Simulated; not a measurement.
# Zn4S4, a composed functional: a self-consistent calculation at fixed positions

Program: an electronic-structure code (development build), plane waves with its own PAW datasets. The cell matches entry 9013409 of the Crystallography Open Database, at 1.048 times its volume per atom.

## Input

Lengths are in Å, energies in eV and positions fractional. Keys for the starting density, mixing and convergence are left out.

```yaml
crystal:
  lattice:
    - [1.937019, 3.355014, 0.0]
    - [-1.937019, 3.355014, 0.0]
    - [0.0, 0.0, 12.656138]
  atoms:
    - { symbol: Zn, position: [0.0, 0.0, 0.0] }
    - { symbol: Zn, position: [0.0, 0.0, 0.5] }
    - { symbol: Zn, position: [0.33333, 0.33334, 0.25] }
    - { symbol: Zn, position: [0.66666, 0.66667, 0.75] }
    - { symbol: S, position: [0.0, 0.0, 0.1875] }
    - { symbol: S, position: [0.0, 0.0, 0.6875] }
    - { symbol: S, position: [0.33333, 0.33334, 0.4375] }
    - { symbol: S, position: [0.66666, 0.66667, 0.9375] }
kpoints:
  mp_grid: { grid: [3, 3, 1], shift: [0, 0, 0] }
magnetization:
  spin_polarized: false
scf:
  occupations: { method: methfessel_paxton, width: 0.0493 }
hamiltonian:
  pseudopotentials: { kind: paw }
  xc:
    exchange: hjs_pbesol
    correlation: pbesol
    exx: { coeff: 0.192, omega: 0.18 }
basis:
  ecutwfc: 420
```

## Result

The hybrid ran on the mesh above. Its free energy and density were then corrected to a 5×5×2 mesh, by adding the change that a PBEsol run showed between the two meshes.

- Free energy: -16720.9196 eV per cell, -2090.1149 eV per atom (its zero depends on the PAW datasets)
- Valence electrons: 72
- k-points at the start of the run: 3
- Spin: not polarised

Electrons near each atom are the smooth valence density's integral over a sphere (radii in Å: Zn 1.40, S 1.32). The spheres may overlap, only waves up to 11 Å⁻¹ are summed, and the values aren't ionic charges.

| Atom | Electrons |
|---|---|
| Zn 1 | 11.32 |
| Zn 2 | 11.32 |
| Zn 3 | 11.34 |
| Zn 4 | 11.34 |
| S 5 | 5.41 |
| S 6 | 5.41 |
| S 7 | 5.41 |
| S 8 | 5.41 |

Long-wave Fourier components of the smooth valence density, as its integral over the cell times exp(-iG·r), in electrons:

| h k l | d, Å | Re | Im |
|---|---|---|---|
| 0 1 0 | 3.355 | 12.0 | 0.00 |
| 1 0 0 | 3.355 | 12.0 | 0.00 |
| 1 1 0 | 3.355 | 12.0 | 0.00 |
| 0 1 1 | 3.243 | -17.1 | 4.81 |
| 0 1 -1 | 3.243 | 17.1 | 4.81 |
| 1 0 1 | 3.243 | -17.1 | 4.81 |
| 1 0 -1 | 3.243 | 17.1 | 4.81 |
| 1 1 1 | 3.243 | 17.1 | -4.81 |
| 1 1 -1 | 3.243 | -17.1 | -4.81 |
| 0 0 4 | 3.164 | 34.6 | 11.6 |
| 0 1 2 | 2.964 | 19.6 | -5.48 |
| 0 1 -2 | 2.964 | 19.6 | 5.48 |
| 1 0 2 | 2.964 | 19.6 | -5.48 |
| 1 0 -2 | 2.964 | 19.6 | 5.48 |

This state isn't known to be the ground state.
